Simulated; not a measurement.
# PtRb2Br6, r2SCAN: a self-consistent calculation at fixed positions

Program: an electronic-structure code (development build), plane waves with its own PAW datasets. The cell is a slab in vacuum. It was generated, and needn't be a real material.

## Input

Lengths are in Å, energies in eV and positions fractional. Keys for the starting density, mixing and convergence are left out.

```yaml
crystal:
  lattice:
    - [7.456892, 0.0, 0.0]
    - [3.72258, -6.468213, 0.0]
    - [0.0, 0.0, 20.01849621]
  atoms:
    - { symbol: Pt, position: [0.185998, 0.15706, 0.50248595] }
    - { symbol: Rb, position: [0.492364, 0.501948, 0.57539268] }
    - { symbol: Rb, position: [0.842467, 0.829051, 0.42921601] }
    - { symbol: Br, position: [0.994324, 0.500997, 0.56886556] }
    - { symbol: Br, position: [0.349886, 0.316233, 0.42506579] }
    - { symbol: Br, position: [0.325109, 0.850757, 0.42460732] }
    - { symbol: Br, position: [0.015348, 0.006889, 0.57534105] }
    - { symbol: Br, position: [0.493744, 0.016008, 0.56324379] }
    - { symbol: Br, position: [0.834702, 0.334881, 0.42767948] }
kpoints:
  mp_grid: { grid: [3, 3, 1], shift: [0.5, 0.5, 0.0] }
magnetization:
  spin_polarized: false
scf:
  occupations: { method: fermi_dirac }
  lower_state_search: "off"
hamiltonian:
  pseudopotentials: { kind: paw }
  xc: r2scan
efield:
  axis: 3
  dipole_correction: true
basis:
  ecutwfc: 500
```

## Result

- Free energy: -35859.6035 eV per cell, -3984.4004 eV per atom (its zero depends on the PAW datasets)
- Energy extrapolated to zero smearing: -35859.6029 eV per cell
- Valence electrons: 78
- k-points at the start of the run: 5
- Spin: not polarised

Electrons near each atom are the smooth valence density's integral over a sphere (radii in Å: Pt 1.40, Rb 1.40, Br 1.40). The spheres may overlap, only waves up to 11 Å⁻¹ are summed, and the values aren't ionic charges.

| Atom | Electrons |
|---|---|
| Pt 1 | 16.88 |
| Rb 2 | 7.43 |
| Rb 3 | 7.44 |
| Br 4 | 6.05 |
| Br 5 | 6.03 |
| Br 6 | 6.06 |
| Br 7 | 6.07 |
| Br 8 | 6.21 |
| Br 9 | 6.02 |

Long-wave Fourier components of the smooth valence density, as its integral over the cell times exp(-iG·r), in electrons:

| h k l | d, Å | Re | Im |
|---|---|---|---|
| 0 0 1 | 20.018 | -70.6 | -0.12 |
| 0 0 2 | 10.009 | 51.2 | 0.01 |
| 0 0 3 | 6.673 | -26.5 | 0.40 |
| 0 1 0 | 6.468 | 8.88 | -13.4 |
| 1 0 0 | 6.463 | 5.76 | -14.4 |
| 1 1 0 | 6.458 | -8.35 | -12.6 |
| 0 1 1 | 6.155 | -8.13 | 11.8 |
| 0 1 -1 | 6.155 | -9.48 | 14.4 |
| 1 0 1 | 6.150 | -4.75 | 13.5 |
| 1 0 -1 | 6.150 | -6.61 | 14.6 |
| 1 1 1 | 6.146 | 9.30 | 13.8 |
| 1 1 -1 | 6.146 | 7.80 | 11.0 |
| 0 1 2 | 5.433 | 7.29 | -10.1 |
| 0 1 -2 | 5.433 | 9.89 | -14.7 |

This state isn't known to be the ground state.
